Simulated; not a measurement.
# S4SiInCd, HSE06: a self-consistent calculation at fixed positions

Program: an electronic-structure code (development build), plane waves with its own PAW datasets. The cell is a known structure type with other elements put in, at an estimated volume. It was generated, and needn't be a real material.

## Input

Lengths are in Å, energies in eV and positions fractional. Keys for the starting density, mixing and convergence are left out.

```yaml
crystal:
  lattice:
    - [3.922976, 0.0, 0.0]
    - [-1.961488, 3.397397, 0.0]
    - [0.0, 0.0, 12.750924]
  atoms:
    - { symbol: S, position: [0.0, 0.0, 0.342] }
    - { symbol: S, position: [0.3333, 0.6667, 0.102] }
    - { symbol: Si, position: [0.3333, 0.6667, 0.286] }
    - { symbol: In, position: [0.3333, 0.6667, 0.804] }
    - { symbol: Cd, position: [0.0, 0.0, 0.537] }
    - { symbol: S, position: [0.6667, 0.3333, 0.923] }
    - { symbol: S, position: [0.3333, 0.6667, 0.611] }
kpoints:
  mp_grid: { grid: [3, 3, 1], shift: [0, 0, 0] }
magnetization:
  spin_polarized: false
scf:
  occupations: { method: fermi_dirac }
hamiltonian:
  pseudopotentials: { kind: paw }
  xc: hse06
basis:
  ecutwfc: 420
```

## Result

The hybrid ran on the mesh above. Its free energy and density were then corrected to a 5×5×2 mesh, by adding the change that a PBE run showed between the two meshes.

- Free energy: -18106.2659 eV per cell, -2586.6094 eV per atom (its zero depends on the PAW datasets)
- Valence electrons: 61
- k-points at the start of the run: 4
- Spin: not polarised

Electrons near each atom are the smooth valence density's integral over a sphere (radii in Å: S 1.32, Si 1.40, In 1.40, Cd 1.40). The spheres may overlap, only waves up to 11 Å⁻¹ are summed, and the values aren't ionic charges.

| Atom | Electrons |
|---|---|
| S 1 | 5.41 |
| S 2 | 5.05 |
| Si 3 | 3.20 |
| In 4 | 11.32 |
| Cd 5 | 18.89 |
| S 6 | 5.04 |
| S 7 | 5.52 |

Long-wave Fourier components of the smooth valence density, as its integral over the cell times exp(-iG·r), in electrons:

| h k l | d, Å | Re | Im |
|---|---|---|---|
| 0 0 1 | 12.751 | -13.3 | 10.7 |
| 0 0 2 | 6.375 | 7.98 | -1.04 |
| 0 0 3 | 4.250 | -14.4 | 9.71 |
| 0 1 0 | 3.397 | 8.11 | 11.1 |
| 1 0 0 | 3.397 | 8.11 | -11.1 |
| 1 -1 0 | 3.397 | 8.11 | 11.1 |
| 0 1 1 | 3.283 | -22.4 | -3.45 |
| 0 1 -1 | 3.283 | -13.5 | 3.04 |
| 1 0 1 | 3.283 | -13.5 | -3.04 |
| 1 0 -1 | 3.283 | -22.4 | 3.45 |
| 1 -1 1 | 3.283 | -22.4 | -3.46 |
| 1 -1 -1 | 3.283 | -13.5 | 3.05 |
| 0 0 4 | 3.188 | 2.08 | -21.8 |
| 0 1 2 | 2.998 | 14.9 | -10.8 |

This state isn't known to be the ground state.
